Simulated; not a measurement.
# Sc5Pd4Si6, r2SCAN: a self-consistent calculation at fixed positions

Program: an electronic-structure code (development build), plane waves with its own PAW datasets. The cell is strained, with displaced atoms. It was generated, and needn't be a real material.

## Input

Lengths are in Å, energies in eV and positions fractional. Keys for the starting density, mixing and convergence are left out.

```yaml
crystal:
  lattice:
    - [-2.003672, 4.721981, 6.56543]
    - [3.966226, -0.002998, -0.01027]
    - [1.996539, 4.750041, -6.587757]
  atoms:
    - { symbol: Sc, position: [0.00967, 0.006901, 0.009509] }
    - { symbol: Sc, position: [0.267076, 0.251047, 0.729954] }
    - { symbol: Sc, position: [0.733284, 0.710553, 0.291866] }
    - { symbol: Sc, position: [0.639026, 0.518666, 0.684953] }
    - { symbol: Sc, position: [0.343326, 0.469944, 0.343739] }
    - { symbol: Pd, position: [0.455142, 0.206164, 0.124] }
    - { symbol: Pd, position: [0.910085, 0.170842, 0.576891] }
    - { symbol: Pd, position: [0.596828, 0.815508, 0.91159] }
    - { symbol: Pd, position: [0.090175, 0.810225, 0.444835] }
    - { symbol: Si, position: [0.740107, 0.387056, 0.016492] }
    - { symbol: Si, position: [0.981117, 0.401658, 0.266997] }
    - { symbol: Si, position: [0.275995, 0.698163, 0.99193] }
    - { symbol: Si, position: [0.029645, 0.666688, 0.732433] }
    - { symbol: Si, position: [0.410274, 0.972295, 0.566652] }
    - { symbol: Si, position: [0.588365, 0.089409, 0.420574] }
kpoints:
  mp_grid: { grid: [3, 5, 3], shift: [0.0, 0.5, 0.0] }
magnetization:
  spin_polarized: false
scf:
  occupations: { method: fermi_dirac }
  lower_state_search: "off"
hamiltonian:
  pseudopotentials: { kind: paw }
  xc: r2scan
basis:
  ecutwfc: 500
```

## Result

- Free energy: -42492.6910 eV per cell, -2832.8461 eV per atom (its zero depends on the PAW datasets)
- Energy extrapolated to zero smearing: -42492.6202 eV per cell
- Valence electrons: 151
- k-points at the start of the run: 23
- Spin: not polarised

Electrons near each atom are the smooth valence density's integral over a sphere (radii in Å: Sc 1.40, Pd 1.40, Si 1.40). The spheres may overlap, only waves up to 11 Å⁻¹ are summed, and the values aren't ionic charges.

| Atom | Electrons |
|---|---|
| Sc 1 | 9.38 |
| Sc 2 | 9.64 |
| Sc 3 | 9.64 |
| Sc 4 | 9.73 |
| Sc 5 | 9.77 |
| Pd 6 | 17.60 |
| Pd 7 | 17.60 |
| Pd 8 | 17.65 |
| Pd 9 | 17.65 |
| Si 10 | 3.96 |
| Si 11 | 3.72 |
| Si 12 | 3.55 |
| Si 13 | 3.71 |
| Si 14 | 3.99 |
| Si 15 | 4.05 |

Long-wave Fourier components of the smooth valence density, as its integral over the cell times exp(-iG·r), in electrons:

| h k l | d, Å | Re | Im |
|---|---|---|---|
| 0 0 1 | 7.702 | -7.93 | -0.74 |
| 1 0 0 | 7.667 | -5.48 | 3.43 |
| 1 0 -1 | 6.571 | -22.0 | 0.99 |
| 1 0 1 | 4.736 | -34.4 | 8.31 |
| 1 0 -2 | 3.983 | 15.2 | 1.36 |
| 2 0 -1 | 3.969 | -2.67 | -1.97 |
| 0 0 2 | 3.851 | 12.4 | -1.45 |
| 2 0 0 | 3.833 | 18.0 | -6.75 |
| 1 -1 -1 | 3.803 | 22.0 | -1.26 |
| 0 1 0 | 3.792 | 10.3 | -0.63 |
| 1 -1 0 | 3.660 | 23.1 | -3.55 |
| 0 1 1 | 3.656 | 10.1 | 3.07 |
| 2 0 -2 | 3.286 | -0.50 | 6.00 |
| 1 -1 -2 | 3.204 | 0.31 | 2.38 |

This state isn't known to be the ground state.
